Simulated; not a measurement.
# CoMn2Sb, PBEsol: a self-consistent calculation at fixed positions

Program: an electronic-structure code (development build), plane waves with its own PAW datasets. The cell is a known structure type with other elements put in, at an estimated volume, with no exact symmetry. It was generated, and needn't be a real material.

## Input

Lengths are in Å, energies in eV and positions fractional. Keys for the starting density, mixing and convergence are left out.

```yaml
crystal:
  lattice:
    - [0.23138996, 3.23020677, 3.12676167]
    - [3.4728872, 0.04017316, 3.21722539]
    - [3.52822242, 3.25808263, -0.1386916]
  atoms:
    - { symbol: Co, position: [0.011136953, 0.979072381, 0.016284707], spin: 1.97, spin_axis: [-0.23135, -0.36815, -0.90052] }
    - { symbol: Mn, position: [0.259590854, 0.250401443, 0.23707091], spin: 2.95, spin_axis: [-0.75794, 0.39254, -0.521] }
    - { symbol: Mn, position: [0.503025381, 0.502446992, 0.504336956], spin: 2.95, spin_axis: [-0.5266, 0.76069, 0.37953] }
    - { symbol: Sb, position: [0.764001474, 0.7473405, 0.754316814] }
kpoints:
  mp_grid: { grid: [5, 5, 5], shift: [0.0, 0.5, 0.5] }
magnetization:
  noncollinear: true
  spin_orbit: false
scf:
  occupations: { method: gaussian, width: 0.028 }
hamiltonian:
  pseudopotentials: { kind: paw }
  xc: pbesol
basis:
  ecutwfc: 420
```

## Result

The moments were held by a constraint that the input above leaves out: spin_locking {"lock_directions": true}.

- Free energy: -19236.3955 eV per cell, -4809.0989 eV per atom (its zero depends on the PAW datasets)
- Energy extrapolated to zero smearing: -19236.3941 eV per cell
- Valence electrons: 62
- k-points at the start of the run: 125
- Spin: spinor wavefunctions
- Total spin moment of the cell: about (-5.0, 3.9, -1.5) μB

Electrons near each atom are the smooth valence density's integral over a sphere (radii in Å: Co 1.39, Mn 1.40, Sb 1.40). The spheres may overlap, only waves up to 11 Å⁻¹ are summed, and the values aren't ionic charges. The spin moments are the program's own, under a smooth weight round each atom that overlaps its neighbours', so an atom can show some of a neighbour's spin and they needn't add up to the total.

| Atom | Electrons | Spin moment (x, y, z), μB |
|---|---|---|
| Co 1 | 16.34 | -0.25, -0.36, -0.91 |
| Mn 2 | 14.04 | -2.58, 1.34, -1.76 |
| Mn 3 | 14.15 | -1.72, 2.47, 1.22 |
| Sb 4 | 13.10 | 0.00, 0.00, 0.00 |

Long-wave Fourier components of the smooth valence density, as the integral over the cell of the density times exp(-iG·r), in electrons:

| h k l | d, Å | Re | Im |
|---|---|---|---|
| 0 0 1 | 3.874 | 3.43 | -2.29 |
| 1 1 1 | 3.839 | 1.00 | 1.42 |
| 0 1 0 | 3.787 | 1.92 | 0.79 |
| 1 0 0 | 3.653 | 2.44 | -2.04 |
| 0 1 1 | 3.379 | 3.67 | -0.86 |
| 1 1 0 | 3.240 | 3.71 | 1.80 |
| 1 0 1 | 3.223 | 3.55 | -1.91 |
| 1 1 2 | 2.399 | 35.7 | -2.37 |
| 1 2 1 | 2.365 | 35.3 | -0.12 |
| 0 1 -1 | 2.324 | 34.6 | 2.18 |
| 1 0 -1 | 2.314 | 34.6 | -1.21 |
| 1 -1 0 | 2.270 | 33.9 | -3.33 |
| 2 1 1 | 2.248 | 33.7 | -3.41 |
| 1 2 2 | 2.059 | 3.48 | -0.98 |
